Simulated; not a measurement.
# Ge3Zn3Li2Ag, PBE: a self-consistent calculation at fixed positions

Program: an electronic-structure code (development build), plane waves with its own PAW datasets. The cell is a crystal's, with a point defect. It was generated, and needn't be a real material.

## Input

Lengths are in Å, energies in eV and positions fractional. Keys for the starting density, mixing and convergence are left out.

```yaml
crystal:
  lattice:
    - [2.24932, 3.898228, 0.012449]
    - [-2.242715, 3.894415, -0.009547]
    - [0.048158, 0.003669, 9.794166]
  atoms:
    - { symbol: Ge, position: [0.001564, 0.976404, 0.998598] }
    - { symbol: Zn, position: [0.002457, 0.01675, 0.270686] }
    - { symbol: Zn, position: [0.027081, 0.959154, 0.736361] }
    - { symbol: Li, position: [0.346067, 0.331743, 0.508729] }
    - { symbol: Zn, position: [0.801409, 0.541052, 0.977128] }
    - { symbol: Li, position: [0.315055, 0.364623, 0.142107] }
    - { symbol: Ag, position: [0.333525, 0.377277, 0.851023] }
    - { symbol: Ge, position: [0.669198, 0.695272, 0.3374] }
    - { symbol: Ge, position: [0.671349, 0.633248, 0.65838] }
kpoints:
  mp_grid: { grid: [5, 5, 2], shift: [0.0, 0.5, 0.5] }
magnetization:
  spin_polarized: false
scf:
  occupations: { method: fermi_dirac }
  lower_state_search: "off"
hamiltonian:
  pseudopotentials: { kind: paw }
  xc: pbe
basis:
  ecutwfc: 420
```

## Result

- Free energy: -30841.5174 eV per cell, -3426.8353 eV per atom (its zero depends on the PAW datasets)
- Energy extrapolated to zero smearing: -30841.4738 eV per cell
- Valence electrons: 103
- k-points at the start of the run: 25
- Spin: not polarised

Electrons near each atom are the smooth valence density's integral over a sphere (radii in Å: Ge 1.40, Zn 1.40, Li 1.40, Ag 1.40). The spheres may overlap, only waves up to 11 Å⁻¹ are summed, and the values aren't ionic charges.

| Atom | Electrons |
|---|---|
| Ge 1 | 13.08 |
| Zn 2 | 11.13 |
| Zn 3 | 11.24 |
| Li 4 | 2.42 |
| Zn 5 | 11.42 |
| Li 6 | 2.65 |
| Ag 7 | 18.14 |
| Ge 8 | 12.69 |
| Ge 9 | 12.71 |

Long-wave Fourier components of the smooth valence density, as its integral over the cell times exp(-iG·r), in electrons:

| h k l | d, Å | Re | Im |
|---|---|---|---|
| 0 0 1 | 9.794 | 17.7 | 14.2 |
| 0 0 2 | 4.897 | -11.6 | 16.5 |
| 1 1 0 | 3.896 | 8.34 | -7.35 |
| 1 0 0 | 3.894 | 13.1 | 10.1 |
| 0 1 0 | 3.889 | -3.62 | 10.3 |
| 1 0 1 | 3.630 | 22.3 | -12.7 |
| 0 1 -1 | 3.624 | -5.56 | 0.72 |
| 1 1 1 | 3.621 | -1.54 | 11.3 |
| 1 1 -1 | 3.619 | 16.4 | 10.8 |
| 1 0 -1 | 3.608 | 4.68 | -3.53 |
| 0 1 1 | 3.604 | 4.73 | -22.3 |
| 0 0 3 | 3.265 | 27.6 | 8.21 |
| 1 0 2 | 3.061 | 7.51 | 0.37 |
| 0 1 -2 | 3.058 | -13.6 | 2.27 |

This state isn't known to be the ground state.
